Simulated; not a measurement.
# Ta3, PBE with spin-orbit coupling: a self-consistent calculation at fixed positions

Program: an electronic-structure code (development build), plane waves with its own PAW datasets. The cell is a crystal's, with a point defect. It was generated, and needn't be a real material.

## Input

Lengths are in Å, energies in eV and positions fractional. Keys for the starting density, mixing and convergence are left out.

```yaml
crystal:
  lattice:
    - [-1.62854, 4.884245, 1.638841]
    - [1.605827, 1.636655, 4.868089]
    - [1.630399, 1.624724, -1.62691]
  atoms:
    - { symbol: Ta, position: [0.502242, 0.496432, 0.015822] }
    - { symbol: Ta, position: [0.486169, 0.011691, 0.522879] }
    - { symbol: Ta, position: [0.00327, 0.49062, 0.52342] }
kpoints:
  mp_grid: { grid: [4, 4, 7], shift: [0.5, 0.0, 0.5] }
magnetization:
  noncollinear: true
  spin_orbit: true
scf:
  occupations: { method: fermi_dirac, width: 0.018 }
hamiltonian:
  pseudopotentials: { kind: paw_fr }
  xc: pbe
basis:
  ecutwfc: 420
```

## Result

- Free energy: -29861.5717 eV per cell, -9953.8572 eV per atom (its zero depends on the PAW datasets)
- Energy extrapolated to zero smearing: -29861.5698 eV per cell
- Valence electrons: 39
- k-points at the start of the run: 56
- Spin: spinor wavefunctions, with every site's spin moment under 0.01 μB

Electrons near each atom are the smooth valence density's integral over a sphere (radii in Å: Ta 1.40). The spheres may overlap, only waves up to 11 Å⁻¹ are summed, and the values aren't ionic charges.

| Atom | Electrons |
|---|---|
| Ta 1 | 11.28 |
| Ta 2 | 11.31 |
| Ta 3 | 11.29 |

Long-wave Fourier components of the smooth valence density, as its integral over the cell times exp(-iG·r), in electrons:

| h k l | d, Å | Re | Im |
|---|---|---|---|
| 1 1 0 | 4.606 | -9.51 | -0.42 |
| 1 0 0 | 4.596 | -9.46 | -0.90 |
| 0 1 0 | 4.575 | -9.47 | -1.50 |
| 2 1 0 | 2.662 | -5.36 | 0.52 |
| 0 0 1 | 2.658 | -5.46 | 1.06 |
| 0 1 -1 | 2.656 | -5.60 | 0.08 |
| 1 0 1 | 2.656 | -5.41 | 1.24 |
| 1 2 0 | 2.649 | -5.30 | 0.74 |
| 1 -1 0 | 2.644 | -5.16 | -0.65 |
| 1 1 -1 | 2.305 | 13.2 | 2.00 |
| 2 2 0 | 2.303 | 13.6 | 0.57 |
| 1 1 1 | 2.300 | 13.2 | -1.47 |
| 2 0 0 | 2.298 | 13.5 | 0.48 |
| 1 -1 1 | 2.295 | 13.1 | -1.52 |

This state isn't known to be the ground state.
